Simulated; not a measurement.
# Ru2Si2Gd2, a composed functional: a self-consistent calculation at fixed positions

Program: an electronic-structure code (development build), plane waves with its own PAW datasets. The cell matches entry 1536480 of the Crystallography Open Database, at 1.001 times its volume per atom.

## Input

Lengths are in Å, energies in eV and positions fractional. Keys for the starting density, mixing and convergence are left out.

```yaml
crystal:
  lattice:
    - [4.17492, 0.0, 0.0]
    - [0.0, 4.17492, 0.0]
    - [0.0, 0.0, 6.58903]
  atoms:
    - { symbol: Ru, position: [0.75, 0.25, 0.0] }
    - { symbol: Ru, position: [0.25, 0.75, 0.0] }
    - { symbol: Si, position: [0.25, 0.25, 0.175] }
    - { symbol: Si, position: [0.75, 0.75, 0.825] }
    - { symbol: Gd, position: [0.25, 0.25, 0.679] }
    - { symbol: Gd, position: [0.75, 0.75, 0.321] }
kpoints:
  mp_grid: { grid: [4, 4, 3], shift: [0.0, 0.0, 0.5] }
magnetization:
  spin_polarized: false
scf:
  occupations: { method: fermi_dirac }
  lower_state_search: "off"
hamiltonian:
  pseudopotentials: { kind: paw }
  xc: { exchange: slater, correlation: pbe }
basis:
  ecutwfc: 420
```

## Result

- Free energy: -30706.2204 eV per cell, -5117.7034 eV per atom (its zero depends on the PAW datasets)
- Energy extrapolated to zero smearing: -30705.3701 eV per cell
- Valence electrons: 76
- k-points at the start of the run: 12
- Spin: not polarised

Electrons near each atom are the smooth valence density's integral over a sphere (radii in Å: Ru 1.40, Si 1.40, Gd 1.40). The spheres may overlap, only waves up to 11 Å⁻¹ are summed, and the values aren't ionic charges.

| Atom | Electrons |
|---|---|
| Ru 1 | 15.54 |
| Ru 2 | 15.54 |
| Si 3 | 3.87 |
| Si 4 | 3.87 |
| Gd 5 | 15.90 |
| Gd 6 | 15.90 |

Long-wave Fourier components of the smooth valence density, as its integral over the cell times exp(-iG·r), in electrons:

| h k l | d, Å | Re | Im |
|---|---|---|---|
| 0 0 1 | 6.589 | 17.9 | 0.00 |
| 0 1 1 | 3.527 | 18.7 | 0.00 |
| 0 1 -1 | 3.527 | -18.7 | 0.00 |
| 1 0 1 | 3.527 | 18.7 | 0.00 |
| 1 0 -1 | 3.527 | -18.7 | 0.00 |
| 0 0 2 | 3.295 | 4.86 | 0.00 |
| 1 1 0 | 2.952 | -3.72 | 0.00 |
| 1 -1 0 | 2.952 | 3.72 | 0.00 |
| 1 1 1 | 2.694 | 24.8 | 0.00 |
| 1 1 -1 | 2.694 | 24.8 | 0.00 |
| 1 -1 1 | 2.694 | -24.8 | 0.00 |
| 1 -1 -1 | 2.694 | -24.8 | 0.00 |
| 0 1 2 | 2.586 | -15.2 | 0.00 |
| 0 1 -2 | 2.586 | 15.2 | 0.00 |

This state isn't known to be the ground state.
